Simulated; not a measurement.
# Li6Er2Sn4, r2SCAN: a self-consistent calculation at fixed positions

Program: an electronic-structure code (development build), plane waves with its own PAW datasets. The cell is a known structure type with other elements put in, at an estimated volume. It was generated, and needn't be a real material.

## Input

Lengths are in Å, energies in eV and positions fractional. Keys for the starting density, mixing and convergence are left out.

```yaml
crystal:
  lattice:
    - [2.23275322, 3.86723826, 0.0]
    - [-2.23275322, 3.86723826, 0.0]
    - [0.0, 0.0, 14.17166673]
  atoms:
    - { symbol: Li, position: [0.3333, 0.3334, 0.324] }
    - { symbol: Li, position: [0.3333, 0.3334, 0.824] }
    - { symbol: Li, position: [0.6667, 0.6666, 0.176] }
    - { symbol: Li, position: [0.6667, 0.6666, 0.676] }
    - { symbol: Li, position: [0.0, 0.0, 0.25] }
    - { symbol: Li, position: [0.0, 0.0, 0.75] }
    - { symbol: Er, position: [0.0, 0.0, 0.0], spin: 3.0 }
    - { symbol: Er, position: [0.0, 0.0, 0.5], spin: 3.0 }
    - { symbol: Sn, position: [0.3333, 0.3334, 0.12396] }
    - { symbol: Sn, position: [0.3333, 0.3334, 0.62396] }
    - { symbol: Sn, position: [0.6667, 0.6666, 0.37604] }
    - { symbol: Sn, position: [0.6667, 0.6666, 0.87604] }
kpoints:
  mp_grid: { grid: [5, 5, 2], shift: [0.0, 0.0, 0.5] }
magnetization:
  spin_polarized: true
scf:
  occupations: { method: fermi_dirac, width: 0.0514 }
hamiltonian:
  pseudopotentials: { kind: paw }
  xc: r2scan
basis:
  ecutwfc: 500
```

## Result

- Free energy: -49590.3616 eV per cell, -4132.5301 eV per atom (its zero depends on the PAW datasets)
- Energy extrapolated to zero smearing: -49590.3312 eV per cell
- Valence electrons: 118
- k-points at the start of the run: 15
- Spin: collinear
- Total spin moment of the cell: about 5.8 μB

Electrons near each atom are the smooth valence density's integral over a sphere (radii in Å: Li 1.40, Er 1.40, Sn 1.40). The spheres may overlap, only waves up to 11 Å⁻¹ are summed, and the values aren't ionic charges. The spin moments are the program's own, from other spheres that don't overlap.

| Atom | Electrons | Spin moment, μB |
|---|---|---|
| Li 1 | 2.88 | -0.01 |
| Li 2 | 2.88 | -0.01 |
| Li 3 | 2.88 | -0.01 |
| Li 4 | 2.88 | -0.01 |
| Li 5 | 2.63 | 0.00 |
| Li 6 | 2.63 | 0.00 |
| Er 7 | 19.76 | 2.95 |
| Er 8 | 19.76 | 2.95 |
| Sn 9 | 12.39 | -0.01 |
| Sn 10 | 12.39 | -0.01 |
| Sn 11 | 12.39 | -0.01 |
| Sn 12 | 12.39 | -0.01 |

Long-wave Fourier components of the smooth valence density, as its integral over the cell times exp(-iG·r), in electrons:

| h k l | d, Å | Re | Im |
|---|---|---|---|
| 0 0 2 | 7.086 | 28.9 | 0.00 |
| 0 1 0 | 3.867 | 13.2 | 0.00 |
| 1 0 0 | 3.867 | 13.2 | 0.00 |
| 1 1 0 | 3.867 | 13.2 | 0.00 |
| 0 0 4 | 3.543 | -4.18 | 0.00 |
| 0 1 2 | 3.395 | 3.30 | 0.00 |
| 0 1 -2 | 3.395 | 54.8 | 0.00 |
| 1 0 2 | 3.395 | 3.27 | 0.00 |
| 1 0 -2 | 3.395 | 54.8 | 0.00 |
| 1 1 2 | 3.395 | 54.8 | 0.00 |
| 1 1 -2 | 3.395 | 3.27 | 0.00 |
| 0 1 4 | 2.612 | 38.2 | 0.00 |
| 0 1 -4 | 2.612 | 51.0 | 0.00 |
| 1 0 4 | 2.612 | 38.2 | 0.00 |

This state isn't known to be the ground state. An open f shell has many self-consistent states, and a run often ends in a higher one.
